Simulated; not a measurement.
# Gd4Pb2Pd4, PBE: a self-consistent calculation at fixed positions

Program: an electronic-structure code (development build), plane waves with its own PAW datasets. The cell is a crystal's, with a point defect. It was generated, and needn't be a real material.

## Input

Lengths are in Å, energies in eV and positions fractional. Keys for the starting density, mixing and convergence are left out.

```yaml
crystal:
  lattice:
    - [7.889864, -0.057048, -0.032606]
    - [-0.057048, 7.901122, 0.000789]
    - [-0.015588, 0.000377, 3.754464]
  atoms:
    - { symbol: Gd, position: [0.993933, 0.017283, 0.050618] }
    - { symbol: Pb, position: [0.498623, 0.515971, 0.012309] }
    - { symbol: Pd, position: [0.371503, 0.880063, 0.00539] }
    - { symbol: Pd, position: [0.107223, 0.38551, 0.975865] }
    - { symbol: Pd, position: [0.63994, 0.13496, 0.995964] }
    - { symbol: Pd, position: [0.884173, 0.618086, 0.019254] }
    - { symbol: Pb, position: [0.165464, 0.675598, 0.457974] }
    - { symbol: Gd, position: [0.314835, 0.155769, 0.50051] }
    - { symbol: Gd, position: [0.825276, 0.337277, 0.508179] }
    - { symbol: Gd, position: [0.678647, 0.824175, 0.512158] }
kpoints:
  mp_grid: { grid: [3, 3, 5], shift: [0.0, 0.0, 0.5] }
magnetization:
  spin_polarized: false
scf:
  occupations: { method: fermi_dirac }
  lower_state_search: "off"
hamiltonian:
  pseudopotentials: { kind: paw }
  xc: pbe
basis:
  ecutwfc: 420
```

## Result

- Free energy: -89010.7463 eV per cell, -8901.0746 eV per atom (its zero depends on the PAW datasets)
- Energy extrapolated to zero smearing: -89009.0599 eV per cell
- Valence electrons: 172
- k-points at the start of the run: 23
- Spin: not polarised

Electrons near each atom are the smooth valence density's integral over a sphere (radii in Å: Gd 1.40, Pb 1.40, Pd 1.40). The spheres may overlap, only waves up to 11 Å⁻¹ are summed, and the values aren't ionic charges.

| Atom | Electrons |
|---|---|
| Gd 1 | 15.94 |
| Pb 2 | 12.03 |
| Pd 3 | 17.31 |
| Pd 4 | 17.35 |
| Pd 5 | 17.31 |
| Pd 6 | 17.39 |
| Pb 7 | 12.05 |
| Gd 8 | 15.87 |
| Gd 9 | 15.96 |
| Gd 10 | 15.87 |

Long-wave Fourier components of the smooth valence density, as the integral over the cell of the density times exp(-iG·r), in electrons:

| h k l | d, Å | Re | Im |
|---|---|---|---|
| 0 1 0 | 7.901 | 4.35 | -3.04 |
| 1 0 0 | 7.889 | 7.36 | 5.46 |
| 1 -1 0 | 5.623 | -18.9 | 0.36 |
| 1 1 0 | 5.543 | -18.6 | -8.51 |
| 0 2 0 | 3.950 | 0.04 | -2.47 |
| 2 0 0 | 3.945 | -5.21 | 3.03 |
| 0 0 1 | 3.754 | 28.9 | -5.06 |
| 1 -2 0 | 3.553 | 3.31 | -4.83 |
| 2 -1 0 | 3.550 | 0.53 | -1.59 |
| 1 2 0 | 3.512 | 7.44 | -4.13 |
| 2 1 0 | 3.509 | -9.73 | 3.22 |
| 1 0 -1 | 3.401 | 6.55 | 2.24 |
| 0 1 1 | 3.391 | 3.84 | -1.35 |
| 0 1 -1 | 3.391 | -4.65 | 3.21 |

This state isn't known to be the ground state. Spin polarisation was switched off, and a magnetic state may lie much lower.
